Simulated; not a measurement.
# Pd3Tl3Y3, a composed functional: a self-consistent calculation at fixed positions

Program: an electronic-structure code (development build), plane waves with its own PAW datasets. The cell matches entry 1523613 of the Crystallography Open Database, at 1.040 times its volume per atom.

## Input

Lengths are in Å, energies in eV and positions fractional. Keys for the starting density, mixing and convergence are left out.

```yaml
crystal:
  lattice:
    - [3.925251, 6.79873, 0.0]
    - [-3.925251, 6.79873, 0.0]
    - [0.0, 0.0, 3.800624]
  atoms:
    - { symbol: Pd, position: [0.0, 0.0, 0.5] }
    - { symbol: Tl, position: [0.245, 0.755, 0.0] }
    - { symbol: Tl, position: [0.755, 0.0, 0.0] }
    - { symbol: Tl, position: [0.0, 0.245, 0.0] }
    - { symbol: Pd, position: [0.3333, 0.3334, 0.0] }
    - { symbol: Pd, position: [0.6667, 0.6666, 0.0] }
    - { symbol: "Y", position: [0.585, 0.415, 0.5] }
    - { symbol: "Y", position: [0.415, 0.0, 0.5] }
    - { symbol: "Y", position: [0.0, 0.585, 0.5] }
kpoints:
  mp_grid: { grid: [3, 3, 5], shift: [0.0, 0.0, 0.5] }
magnetization:
  spin_polarized: false
scf:
  occupations: { method: fermi_dirac }
  lower_state_search: "off"
hamiltonian:
  pseudopotentials: { kind: paw }
  xc:
    exchange: { pbe: { weight: 1.0, kappa: 1.274, mu: 0.1138 } }
    correlation: pbe
basis:
  ecutwfc: 420
```

## Result

- Free energy: -65826.6828 eV per cell, -7314.0759 eV per atom (its zero depends on the PAW datasets)
- Energy extrapolated to zero smearing: -65826.5958 eV per cell
- Valence electrons: 126
- k-points at the start of the run: 12
- Spin: not polarised

Electrons near each atom are the smooth valence density's integral over a sphere (radii in Å: Pd 1.40, Tl 1.40, Y 1.40). The spheres may overlap, only waves up to 11 Å⁻¹ are summed, and the values aren't ionic charges.

| Atom | Electrons |
|---|---|
| Pd 1 | 17.47 |
| Tl 2 | 11.44 |
| Tl 3 | 11.44 |
| Tl 4 | 11.44 |
| Pd 5 | 17.26 |
| Pd 6 | 17.26 |
| Y 7 | 8.79 |
| Y 8 | 8.79 |
| Y 9 | 8.79 |

Long-wave Fourier components of the smooth valence density, as its integral over the cell times exp(-iG·r), in electrons:

| h k l | d, Å | Re | Im |
|---|---|---|---|
| 0 1 0 | 6.799 | 5.35 | 0.00 |
| 1 0 0 | 6.799 | 5.37 | 0.00 |
| 1 1 0 | 6.799 | 5.37 | 0.00 |
| 1 2 0 | 3.925 | 24.9 | 4.21 |
| 1 -1 0 | 3.925 | 24.9 | 4.21 |
| 2 1 0 | 3.925 | 24.9 | -4.21 |
| 0 0 1 | 3.801 | 19.6 | 0.00 |
| 0 2 0 | 3.399 | 3.86 | 0.00 |
| 2 0 0 | 3.399 | 3.83 | 0.00 |
| 2 2 0 | 3.399 | 3.83 | 0.00 |
| 0 1 1 | 3.317 | -12.8 | 0.00 |
| 0 1 -1 | 3.317 | -12.8 | 0.00 |
| 1 0 1 | 3.317 | -12.8 | 0.00 |
| 1 0 -1 | 3.317 | -12.8 | 0.00 |

This state isn't known to be the ground state.
